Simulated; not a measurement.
# Mg2C2Ni5, a composed functional: a self-consistent calculation at fixed positions

Program: an electronic-structure code (development build), plane waves with its own PAW datasets. The cell is a crystal's, with a point defect. It was generated, and needn't be a real material.

## Input

Lengths are in Å, energies in eV and positions fractional. Keys for the starting density, mixing and convergence are left out.

```yaml
crystal:
  lattice:
    - [7.499569, 0.008065, -0.031617]
    - [0.004032, 3.740107, 0.010524]
    - [-0.015809, 0.010524, 3.737222]
  atoms:
    - { symbol: Mg, position: [0.988485, 0.064824, 0.980662] }
    - { symbol: Mg, position: [0.481723, 0.033105, 0.026201] }
    - { symbol: C, position: [0.26128, 0.492391, 0.513418] }
    - { symbol: C, position: [0.726438, 0.472061, 0.548493] }
    - { symbol: Ni, position: [0.496845, 0.498839, 0.502462] }
    - { symbol: Ni, position: [0.251144, 0.974222, 0.459108] }
    - { symbol: Ni, position: [0.771085, 0.980376, 0.493905] }
    - { symbol: Ni, position: [0.243815, 0.496338, 0.053959] }
    - { symbol: Ni, position: [0.713043, 0.481293, 0.011557] }
kpoints:
  mp_grid: { grid: [3, 5, 5], shift: [0.0, 0.0, 0.5] }
magnetization:
  spin_polarized: false
scf:
  occupations: { method: fermi_dirac }
  lower_state_search: "off"
hamiltonian:
  pseudopotentials: { kind: paw }
  xc: { exchange: { rpbe: 0.64, slater: 0.36 }, correlation: lyp }
basis:
  ecutwfc: 420
```

## Result

- Free energy: -33363.0144 eV per cell, -3707.0016 eV per atom (its zero depends on the PAW datasets)
- Energy extrapolated to zero smearing: -33362.9285 eV per cell
- Valence electrons: 118
- k-points at the start of the run: 38
- Spin: not polarised

Electrons near each atom are the smooth valence density's integral over a sphere (radii in Å: Mg 1.40, C 1.06, Ni 1.38). The spheres may overlap, only waves up to 11 Å⁻¹ are summed, and the values aren't ionic charges.

| Atom | Electrons |
|---|---|
| Mg 1 | 9.13 |
| Mg 2 | 9.42 |
| C 3 | 4.30 |
| C 4 | 4.28 |
| Ni 5 | 18.80 |
| Ni 6 | 18.38 |
| Ni 7 | 18.14 |
| Ni 8 | 18.44 |
| Ni 9 | 18.45 |

Long-wave Fourier components of the smooth valence density, as its integral over the cell times exp(-iG·r), in electrons:

| h k l | d, Å | Re | Im |
|---|---|---|---|
| 1 0 0 | 7.499 | -19.0 | -1.36 |
| 2 0 0 | 3.750 | -32.8 | -0.64 |
| 0 1 0 | 3.740 | -5.90 | -3.31 |
| 0 0 1 | 3.737 | -5.38 | -9.49 |
| 1 0 -1 | 3.356 | 18.0 | -1.61 |
| 1 1 0 | 3.350 | 21.1 | -0.20 |
| 1 -1 0 | 3.344 | 16.6 | 1.04 |
| 1 0 1 | 3.334 | 2.60 | 1.94 |
| 2 0 -1 | 2.658 | 5.54 | -15.9 |
| 0 1 1 | 2.651 | -19.6 | -8.71 |
| 2 1 0 | 2.651 | 2.19 | 6.81 |
| 2 -1 0 | 2.645 | 3.23 | 17.9 |
| 0 1 -1 | 2.636 | -20.8 | -8.98 |
| 2 0 1 | 2.636 | 4.92 | 0.00 |

This state isn't known to be the ground state.
